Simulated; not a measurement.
# CeAs, a composed functional: a self-consistent calculation at fixed positions

Program: an electronic-structure code (development build), plane waves with its own PAW datasets. The cell is a known structure type with other elements put in, at an estimated volume. It was generated, and needn't be a real material.

## Input

Lengths are in Å, energies in eV and positions fractional. Keys for the starting density, mixing and convergence are left out.

```yaml
crystal:
  lattice:
    - [0.0, 3.045067, 3.045067]
    - [3.045067, 0.0, 3.045067]
    - [3.045067, 3.045067, 0.0]
  atoms:
    - { symbol: Ce, position: [0.5, 0.5, 0.5] }
    - { symbol: As, position: [0.0, 0.0, 0.0] }
kpoints:
  mp_grid: { grid: [5, 5, 5], shift: [0.0, 0.0, 0.0] }
magnetization:
  spin_polarized: false
scf:
  occupations: { method: gaussian, width: 0.2273 }
  lower_state_search: "off"
hamiltonian:
  pseudopotentials: { kind: paw }
  xc:
    exchange: { pbe: { weight: 1.0, kappa: 0.549, mu: 0.2149 } }
    correlation: pbe
basis:
  ecutwfc: 420
```

## Result

- Free energy: -11414.6091 eV per cell, -5707.3045 eV per atom (its zero depends on the PAW datasets)
- Energy extrapolated to zero smearing: -11414.5183 eV per cell
- Valence electrons: 27
- k-points at the start of the run: 10
- Spin: not polarised

Electrons near each atom are the smooth valence density's integral over a sphere (radii in Å: Ce 1.40, As 1.40). The spheres may overlap, only waves up to 11 Å⁻¹ are summed, and the values aren't ionic charges.

| Atom | Electrons |
|---|---|
| Ce 1 | 9.26 |
| As 2 | 14.14 |

Long-wave Fourier components of the smooth valence density, as its integral over the cell times exp(-iG·r), in electrons:

| h k l | d, Å | Re | Im |
|---|---|---|---|
| 0 0 1 | 3.516 | 5.39 | 0.00 |
| 0 1 0 | 3.516 | 5.39 | 0.00 |
| 1 0 0 | 3.516 | 5.39 | 0.00 |
| 1 1 1 | 3.516 | 5.39 | 0.00 |
| 0 1 1 | 3.045 | 14.8 | 0.00 |
| 1 0 1 | 3.045 | 14.8 | 0.00 |
| 1 1 0 | 3.045 | 14.8 | 0.00 |
| 0 1 -1 | 2.153 | 9.71 | 0.00 |
| 1 0 -1 | 2.153 | 9.71 | 0.00 |
| 1 1 2 | 2.153 | 9.71 | 0.00 |
| 1 -1 0 | 2.153 | 9.71 | 0.00 |
| 1 2 1 | 2.153 | 9.71 | 0.00 |
| 2 1 1 | 2.153 | 9.71 | 0.00 |
| 0 1 2 | 1.836 | 5.47 | 0.00 |

This state isn't known to be the ground state.
